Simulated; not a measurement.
# HoTa3, a composed functional: a self-consistent calculation at fixed positions

Program: an electronic-structure code (development build), plane waves with its own PAW datasets. The cell is a known structure type with other elements put in, at an estimated volume. It was generated, and needn't be a real material.

## Input

Lengths are in Å, energies in eV and positions fractional. Keys for the starting density, mixing and convergence are left out.

```yaml
crystal:
  lattice:
    - [4.14454868, 0.0, 0.0]
    - [0.0, 4.14454868, 0.0]
    - [0.0, 0.0, 4.14454868]
  atoms:
    - { symbol: Ho, position: [0.0, 0.0, 0.0], spin: 4.0 }
    - { symbol: Ta, position: [0.0, 0.5, 0.5] }
    - { symbol: Ta, position: [0.5, 0.0, 0.5] }
    - { symbol: Ta, position: [0.5, 0.5, 0.0] }
kpoints:
  mp_grid: { grid: [3, 3, 3], shift: [0, 0, 0] }
magnetization:
  spin_polarized: true
scf:
  occupations: { method: fermi_dirac }
hamiltonian:
  pseudopotentials: { kind: paw }
  xc:
    exchange: pbe
    correlation: pbe
    exx: [{ coeff: 0.344, omega: 0.748 }, { coeff: 0.085 }]
basis:
  ecutwfc: 420
```

## Result

The hybrid ran on the mesh above. Its free energy and density were then corrected to a 4×4×4 mesh, by adding the change that a PBE run showed between the two meshes.

- Free energy: -41113.4540 eV per cell, -10278.3635 eV per atom (its zero depends on the PAW datasets)
- Valence electrons: 60
- Spin: collinear
- Total spin moment of the cell: about 3.9 μB

Electrons near each atom are the smooth valence density's integral over a sphere (radii in Å: Ho 1.40, Ta 1.40). The spheres may overlap, only waves up to 11 Å⁻¹ are summed, and the values aren't ionic charges. The spin moments are the program's own, from other spheres that don't overlap.

| Atom | Electrons | Spin moment, μB |
|---|---|---|
| Ho 1 | 19.41 | 4.07 |
| Ta 2 | 11.42 | 0.02 |
| Ta 3 | 11.42 | 0.02 |
| Ta 4 | 11.42 | 0.02 |

Long-wave Fourier components of the smooth valence density, as its integral over the cell times exp(-iG·r), in electrons:

| h k l | d, Å | Re | Im |
|---|---|---|---|
| 0 0 1 | 4.144 | 7.34 | 0.00 |
| 0 1 0 | 4.144 | 7.34 | 0.00 |
| 1 0 0 | 4.144 | 7.34 | 0.00 |
| 0 1 1 | 2.931 | 6.88 | 0.00 |
| 0 1 -1 | 2.931 | 6.88 | 0.00 |
| 1 0 1 | 2.931 | 6.88 | 0.00 |
| 1 0 -1 | 2.931 | 6.88 | 0.00 |
| 1 1 0 | 2.931 | 6.88 | 0.00 |
| 1 -1 0 | 2.931 | 6.88 | 0.00 |
| 1 1 1 | 2.393 | 25.3 | 0.00 |
| 1 1 -1 | 2.393 | 25.3 | 0.00 |
| 1 -1 1 | 2.393 | 25.3 | 0.00 |
| 1 -1 -1 | 2.393 | 25.3 | 0.00 |
| 0 0 2 | 2.072 | 20.5 | 0.00 |

This state isn't known to be the ground state. An open f shell has many self-consistent states, and a run often ends in a higher one.
